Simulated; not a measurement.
# S4Nb2Sn2, PBE with spin-orbit coupling: a self-consistent calculation at fixed positions

Program: an electronic-structure code (development build), plane waves with its own PAW datasets. The cell is strained, with displaced atoms. It was generated, and needn't be a real material.

## Input

Lengths are in Å, energies in eV and positions fractional. Keys for the starting density, mixing and convergence are left out.

```yaml
crystal:
  lattice:
    - [3.339278, -0.01686, -0.052067]
    - [-1.68424, 2.926365, 0.031327]
    - [-0.272085, 0.031943, 17.13813]
  atoms:
    - { symbol: S, position: [0.045286, 0.017899, 0.164367] }
    - { symbol: S, position: [0.993657, 0.012153, 0.653515] }
    - { symbol: S, position: [0.05208, 0.044668, 0.331615] }
    - { symbol: S, position: [0.062709, 0.991931, 0.820319] }
    - { symbol: Nb, position: [0.328694, 0.718015, 0.263191], spin: 1, spin_axis: [-0.01587, 0.00186, 0.99987] }
    - { symbol: Nb, position: [0.700786, 0.337077, 0.75122], spin: 1, spin_axis: [-0.01587, 0.00186, 0.99987] }
    - { symbol: Sn, position: [0.882069, 0.960374, 0.008627] }
    - { symbol: Sn, position: [0.062575, 0.078614, 0.518764] }
kpoints:
  mp_grid: { grid: [6, 6, 1], shift: [0.0, 0.5, 0.0] }
magnetization:
  noncollinear: true
  spin_orbit: true
scf:
  occupations: { method: fermi_dirac }
hamiltonian:
  pseudopotentials: { kind: paw_fr }
  xc: pbe
basis:
  ecutwfc: 420
```

## Result

- Free energy: -24771.4173 eV per cell, -3096.4272 eV per atom (its zero depends on the PAW datasets)
- Energy extrapolated to zero smearing: -24771.3566 eV per cell
- Valence electrons: 78
- k-points at the start of the run: 36
- Spin: spinor wavefunctions, with every site's spin moment under 0.01 μB

Electrons near each atom are the smooth valence density's integral over a sphere (radii in Å: S 1.32, Nb 1.40, Sn 1.40). The spheres may overlap, only waves up to 11 Å⁻¹ are summed, and the values aren't ionic charges.

| Atom | Electrons |
|---|---|
| S 1 | 5.43 |
| S 2 | 5.58 |
| S 3 | 5.90 |
| S 4 | 5.87 |
| Nb 5 | 11.89 |
| Nb 6 | 11.84 |
| Sn 7 | 12.08 |
| Sn 8 | 12.25 |

Long-wave Fourier components of the smooth valence density, as the integral over the cell of the density times exp(-iG·r), in electrons:

| h k l | d, Å | Re | Im |
|---|---|---|---|
| 0 0 1 | 17.132 | -1.58 | 0.88 |
| 0 0 2 | 8.566 | -8.93 | -3.26 |
| 0 0 3 | 5.711 | 2.89 | 1.77 |
| 0 0 4 | 4.283 | 29.3 | -11.7 |
| 0 0 5 | 3.426 | 0.23 | 3.72 |
| 0 1 0 | 2.918 | 19.8 | -2.02 |
| 1 -1 0 | 2.910 | 15.1 | 2.37 |
| 1 0 0 | 2.885 | 17.3 | 0.38 |
| 1 -1 -1 | 2.883 | -10.3 | 0.67 |
| 0 1 1 | 2.878 | 12.1 | 3.76 |
| 0 1 -1 | 2.875 | -11.1 | 6.96 |
| 1 0 -1 | 2.857 | 10.1 | 6.65 |
| 0 0 6 | 2.855 | 10.5 | -1.42 |
| 1 -1 1 | 2.855 | 8.41 | 2.75 |

This state isn't known to be the ground state.
